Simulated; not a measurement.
# O8Al4Ca2, a composed functional: a self-consistent calculation at fixed positions

Program: an electronic-structure code (development build), plane waves with its own PAW datasets. The cell is a slab in vacuum. It was generated, and needn't be a real material.

## Input

Lengths are in Å, energies in eV and positions fractional. Keys for the starting density, mixing and convergence are left out.

```yaml
crystal:
  lattice:
    - [5.532293, 0.0, 0.0]
    - [-1.676875, -6.756926, 0.0]
    - [0.0, 0.0, 19.0988053]
  atoms:
    - { symbol: O, position: [0.648342, 0.069673, 0.44862326] }
    - { symbol: O, position: [0.325656, 0.911556, 0.54178761] }
    - { symbol: O, position: [0.14015, 0.077612, 0.44759981] }
    - { symbol: O, position: [0.842788, 0.896003, 0.54884998] }
    - { symbol: Al, position: [0.340999, 0.889002, 0.44505402] }
    - { symbol: Al, position: [0.647269, 0.113531, 0.55115915] }
    - { symbol: Ca, position: [0.720556, 0.423415, 0.45281054] }
    - { symbol: Ca, position: [0.273234, 0.555866, 0.55494598] }
    - { symbol: O, position: [0.556374, 0.679906, 0.4468618] }
    - { symbol: O, position: [0.471168, 0.306715, 0.54487036] }
    - { symbol: O, position: [0.048617, 0.697774, 0.44678155] }
    - { symbol: O, position: [0.926597, 0.285696, 0.54779757] }
    - { symbol: Al, position: [0.831299, 0.860235, 0.44797295] }
    - { symbol: Al, position: [0.149517, 0.105623, 0.54264062] }
kpoints:
  mp_grid: { grid: [4, 3, 1], shift: [0.5, 0.5, 0.0] }
magnetization:
  spin_polarized: false
scf:
  occupations: { method: fermi_dirac }
  lower_state_search: "off"
hamiltonian:
  pseudopotentials: { kind: paw }
  xc:
    exchange: { pbe: { weight: 1.0, kappa: 1.07, mu: 0.1461 } }
    correlation: pbe
efield:
  axis: 3
  dipole_correction: true
basis:
  ecutwfc: 420
```

## Result

- Free energy: -10214.8798 eV per cell, -729.6343 eV per atom (its zero depends on the PAW datasets)
- Energy extrapolated to zero smearing: -10214.8798 eV per cell
- Valence electrons: 80
- k-points at the start of the run: 6
- Spin: not polarised

Electrons near each atom are the smooth valence density's integral over a sphere (radii in Å: O 0.95, Al 1.40, Ca 1.40). The spheres may overlap, only waves up to 11 Å⁻¹ are summed, and the values aren't ionic charges.

| Atom | Electrons |
|---|---|
| O 1 | 5.79 |
| O 2 | 5.81 |
| O 3 | 5.78 |
| O 4 | 5.70 |
| Al 5 | 3.63 |
| Al 6 | 3.72 |
| Ca 7 | 8.65 |
| Ca 8 | 8.45 |
| O 9 | 5.77 |
| O 10 | 5.76 |
| O 11 | 5.77 |
| O 12 | 5.79 |
| Al 13 | 3.88 |
| Al 14 | 3.56 |

Long-wave Fourier components of the smooth valence density, as its integral over the cell times exp(-iG·r), in electrons:

| h k l | d, Å | Re | Im |
|---|---|---|---|
| 0 0 1 | 19.099 | -75.1 | -0.79 |
| 0 0 2 | 9.549 | 61.5 | 1.32 |
| 0 1 0 | 6.757 | 2.84 | 0.36 |
| 0 1 1 | 6.370 | -0.09 | -0.82 |
| 0 1 -1 | 6.370 | -5.30 | 0.43 |
| 0 0 3 | 6.366 | -42.1 | -1.42 |
| 0 1 2 | 5.516 | -2.35 | 0.80 |
| 0 1 -2 | 5.516 | 6.98 | -1.30 |
| 1 0 0 | 5.369 | -2.19 | 1.74 |
| 1 0 1 | 5.169 | 6.21 | -1.55 |
| 1 0 -1 | 5.169 | -1.95 | -1.81 |
| 1 -1 0 | 4.805 | -2.79 | -1.71 |
| 0 0 4 | 4.775 | 20.7 | 1.04 |
| 1 0 2 | 4.680 | -9.52 | 1.27 |

This state isn't known to be the ground state.
